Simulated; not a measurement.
# ScGdFe4, r2SCAN: a self-consistent calculation at fixed positions

Program: an electronic-structure code (development build), plane waves with its own PAW datasets. The cell is a crystal's, with a point defect. It was generated, and needn't be a real material.

## Input

Lengths are in Å, energies in eV and positions fractional. Keys for the starting density, mixing and convergence are left out.

```yaml
crystal:
  lattice:
    - [-0.033617, 3.76201, 3.616453]
    - [3.780624, -0.107755, 3.69059]
    - [3.701546, 3.757071, -0.028678]
  atoms:
    - { symbol: Sc, position: [0.015591, 0.973242, 0.02848] }
    - { symbol: Gd, position: [0.24655, 0.223331, 0.258923] }
    - { symbol: Fe, position: [0.64501, 0.604176, 0.580453] }
    - { symbol: Fe, position: [0.114465, 0.638471, 0.622739] }
    - { symbol: Fe, position: [0.672156, 0.610392, 0.087046] }
    - { symbol: Fe, position: [0.616982, 0.113971, 0.646789] }
kpoints:
  mp_grid: { grid: [4, 4, 4], shift: [0.5, 0.0, 0.5] }
magnetization:
  spin_polarized: false
scf:
  occupations: { method: fermi_dirac }
  lower_state_search: standard
hamiltonian:
  pseudopotentials: { kind: paw }
  xc: r2scan
basis:
  ecutwfc: 500
```

## Result

- Free energy: -29417.7552 eV per cell, -4902.9592 eV per atom (its zero depends on the PAW datasets)
- Energy extrapolated to zero smearing: -29417.5040 eV per cell
- Valence electrons: 93
- k-points at the start of the run: 32
- Spin: not polarised

Electrons near each atom are the smooth valence density's integral over a sphere (radii in Å: Sc 1.40, Gd 1.40, Fe 1.40). The spheres may overlap, only waves up to 11 Å⁻¹ are summed, and the values aren't ionic charges.

| Atom | Electrons |
|---|---|
| Sc 1 | 9.42 |
| Gd 2 | 15.90 |
| Fe 3 | 15.57 |
| Fe 4 | 15.59 |
| Fe 5 | 15.58 |
| Fe 6 | 15.54 |

Long-wave Fourier components of the smooth valence density, as its integral over the cell times exp(-iG·r), in electrons:

| h k l | d, Å | Re | Im |
|---|---|---|---|
| 0 1 0 | 4.424 | -9.37 | 6.38 |
| 1 0 0 | 4.308 | -6.11 | 8.47 |
| 0 0 1 | 4.303 | -10.9 | 4.77 |
| 1 1 1 | 4.260 | -15.7 | -4.45 |
| 1 0 1 | 3.811 | -4.74 | -1.51 |
| 0 1 1 | 3.756 | -3.98 | -1.08 |
| 1 1 0 | 3.667 | -8.53 | -1.60 |
| 1 -1 0 | 2.716 | 13.9 | -11.1 |
| 0 1 -1 | 2.679 | 14.6 | 0.78 |
| 1 2 1 | 2.639 | 15.2 | -1.37 |
| 1 1 2 | 2.637 | 16.5 | -10.9 |
| 1 0 -1 | 2.609 | 15.0 | 3.78 |
| 2 1 1 | 2.607 | 14.2 | -4.43 |
| 1 -1 1 | 2.326 | 15.0 | -24.5 |

This state isn't known to be the ground state.
